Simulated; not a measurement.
# SrCrO3, PBE with spin-orbit coupling: a self-consistent calculation at fixed positions

Program: an electronic-structure code (development build), plane waves with its own PAW datasets. The cell is a known structure type with other elements put in, at an estimated volume. It was generated, and needn't be a real material.

## Input

Lengths are in Å, energies in eV and positions fractional. Keys for the starting density, mixing and convergence are left out.

```yaml
crystal:
  lattice:
    - [4.053549, 0.0, 0.0]
    - [0.0, 4.053549, 0.0]
    - [0.0, 0.0, 4.053549]
  atoms:
    - { symbol: Sr, position: [0.5, 0.5, 0.5] }
    - { symbol: Cr, position: [0.0, 0.0, 0.0], spin: 3, spin_axis: [-0.07517, 0.93571, -0.34466] }
    - { symbol: O, position: [0.5, 0.0, 0.0] }
    - { symbol: O, position: [0.0, 0.5, 0.0] }
    - { symbol: O, position: [0.0, 0.0, 0.5] }
kpoints:
  mp_grid: { grid: [5, 5, 5], shift: [0.0, 0.0, 0.0] }
magnetization:
  noncollinear: true
  spin_orbit: true
scf:
  occupations: { method: fermi_dirac }
hamiltonian:
  pseudopotentials: { kind: paw_fr }
  xc: pbe
basis:
  ecutwfc: 420
```

## Result

- Free energy: -8628.8175 eV per cell, -1725.7635 eV per atom (its zero depends on the PAW datasets)
- Energy extrapolated to zero smearing: -8628.7511 eV per cell
- Valence electrons: 42
- k-points at the start of the run: 63
- Spin: spinor wavefunctions
- Total spin moment of the cell: about (-0.1, 1.9, -0.7) μB

Electrons near each atom are the smooth valence density's integral over a sphere (radii in Å: Sr 1.40, Cr 1.40, O 0.95). The spheres may overlap, only waves up to 11 Å⁻¹ are summed, and the values aren't ionic charges. The spin moments are the program's own, under a smooth weight round each atom that overlaps its neighbours', so an atom can show some of a neighbour's spin and they needn't add up to the total.

| Atom | Electrons | Spin moment (x, y, z), μB |
|---|---|---|
| Sr 1 | 7.98 | 0.00, 0.00, 0.00 |
| Cr 2 | 13.67 | -0.14, 1.72, -0.63 |
| O 3 | 5.61 | -0.01, 0.12, -0.04 |
| O 4 | 5.61 | -0.01, 0.12, -0.04 |
| O 5 | 5.61 | -0.01, 0.12, -0.04 |

Long-wave Fourier components of the smooth valence density, as its integral over the cell times exp(-iG·r), in electrons:

| h k l | d, Å | Re | Im |
|---|---|---|---|
| 0 0 1 | 4.053 | 9.75 | 0.00 |
| 0 1 0 | 4.053 | 9.75 | 0.00 |
| 1 0 0 | 4.053 | 9.75 | 0.00 |
| 0 1 1 | 2.866 | 8.90 | 0.00 |
| 0 1 -1 | 2.866 | 8.90 | 0.00 |
| 1 0 1 | 2.866 | 8.90 | 0.00 |
| 1 0 -1 | 2.866 | 8.90 | 0.00 |
| 1 1 0 | 2.866 | 8.90 | 0.00 |
| 1 -1 0 | 2.866 | 8.90 | 0.00 |
| 1 1 1 | 2.340 | -6.52 | 0.00 |
| 1 1 -1 | 2.340 | -6.52 | 0.00 |
| 1 -1 1 | 2.340 | -6.52 | 0.00 |
| 1 -1 -1 | 2.340 | -6.52 | 0.00 |
| 0 0 2 | 2.027 | 18.1 | 0.00 |

This state isn't known to be the ground state.
